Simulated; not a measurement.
# Tm2Si2O8, r2SCAN: a self-consistent calculation at fixed positions

Program: an electronic-structure code (development build), plane waves with its own PAW datasets. The cell is a known structure type with other elements put in, then strained and with its atoms displaced. It was generated, and needn't be a real material.

## Input

Lengths are in Å, energies in eV and positions fractional. Keys for the starting density, mixing and convergence are left out.

```yaml
crystal:
  lattice:
    - [-3.385358, 3.252227, 2.946588]
    - [3.37885, -3.249705, 2.936636]
    - [3.485675, 3.350023, -2.943809]
  atoms:
    - { symbol: Tm, position: [0.899322, 0.131603, 0.748965] }
    - { symbol: Tm, position: [0.120162, 0.874926, 0.247462] }
    - { symbol: Si, position: [0.389147, 0.634793, 0.754119] }
    - { symbol: Si, position: [0.632048, 0.382326, 0.238812] }
    - { symbol: O, position: [0.271018, 0.218033, 0.071558] }
    - { symbol: O, position: [0.178985, 0.613998, 0.932893] }
    - { symbol: O, position: [0.614198, 0.198176, 0.433486] }
    - { symbol: O, position: [0.199184, 0.265286, 0.581684] }
    - { symbol: O, position: [0.740071, 0.787393, 0.939224] }
    - { symbol: O, position: [0.795248, 0.73446, 0.444744] }
    - { symbol: O, position: [0.372339, 0.809546, 0.557981] }
    - { symbol: O, position: [0.796348, 0.371532, 0.06511] }
kpoints:
  mp_grid: { grid: [4, 4, 4], shift: [0.5, 0.5, 0.5] }
magnetization:
  spin_polarized: false
scf:
  occupations: { method: fermi_dirac, width: 0.1347 }
  lower_state_search: standard
hamiltonian:
  pseudopotentials: { kind: paw }
  xc: r2scan
basis:
  ecutwfc: 500
```

## Result

- Free energy: -31682.1868 eV per cell, -2640.1822 eV per atom (its zero depends on the PAW datasets)
- Energy extrapolated to zero smearing: -31681.6222 eV per cell
- Valence electrons: 102
- k-points at the start of the run: 32
- Spin: not polarised

Electrons near each atom are the smooth valence density's integral over a sphere (radii in Å: Tm 1.40, Si 1.40, O 0.95). The spheres may overlap, only waves up to 11 Å⁻¹ are summed, and the values aren't ionic charges.

| Atom | Electrons |
|---|---|
| Tm 1 | 21.25 |
| Tm 2 | 21.21 |
| Si 3 | 6.87 |
| Si 4 | 7.69 |
| O 5 | 5.91 |
| O 6 | 5.79 |
| O 7 | 5.81 |
| O 8 | 5.86 |
| O 9 | 5.93 |
| O 10 | 5.84 |
| O 11 | 5.85 |
| O 12 | 5.91 |

Long-wave Fourier components of the smooth valence density, as its integral over the cell times exp(-iG·r), in electrons:

| h k l | d, Å | Re | Im |
|---|---|---|---|
| 0 0 1 | 4.829 | 0.39 | 0.27 |
| 1 -1 0 | 4.688 | 3.54 | -1.11 |
| 1 0 -1 | 4.471 | 21.2 | -2.14 |
| 0 1 0 | 4.462 | 20.2 | -0.88 |
| 1 0 0 | 4.394 | 23.9 | -1.45 |
| 0 1 -1 | 4.390 | -24.8 | 0.22 |
| 1 -1 -1 | 3.431 | 42.3 | -2.14 |
| 1 -1 1 | 3.300 | -40.7 | 1.43 |
| 1 1 -1 | 2.942 | -3.81 | 2.01 |
| 1 0 -2 | 2.732 | -12.2 | 3.16 |
| 0 1 1 | 2.728 | 9.21 | -0.88 |
| 2 -1 -1 | 2.681 | 12.5 | -3.58 |
| 0 1 -2 | 2.679 | -9.63 | 2.38 |
| 1 0 1 | 2.679 | -7.00 | 2.21 |

This state isn't known to be the ground state.
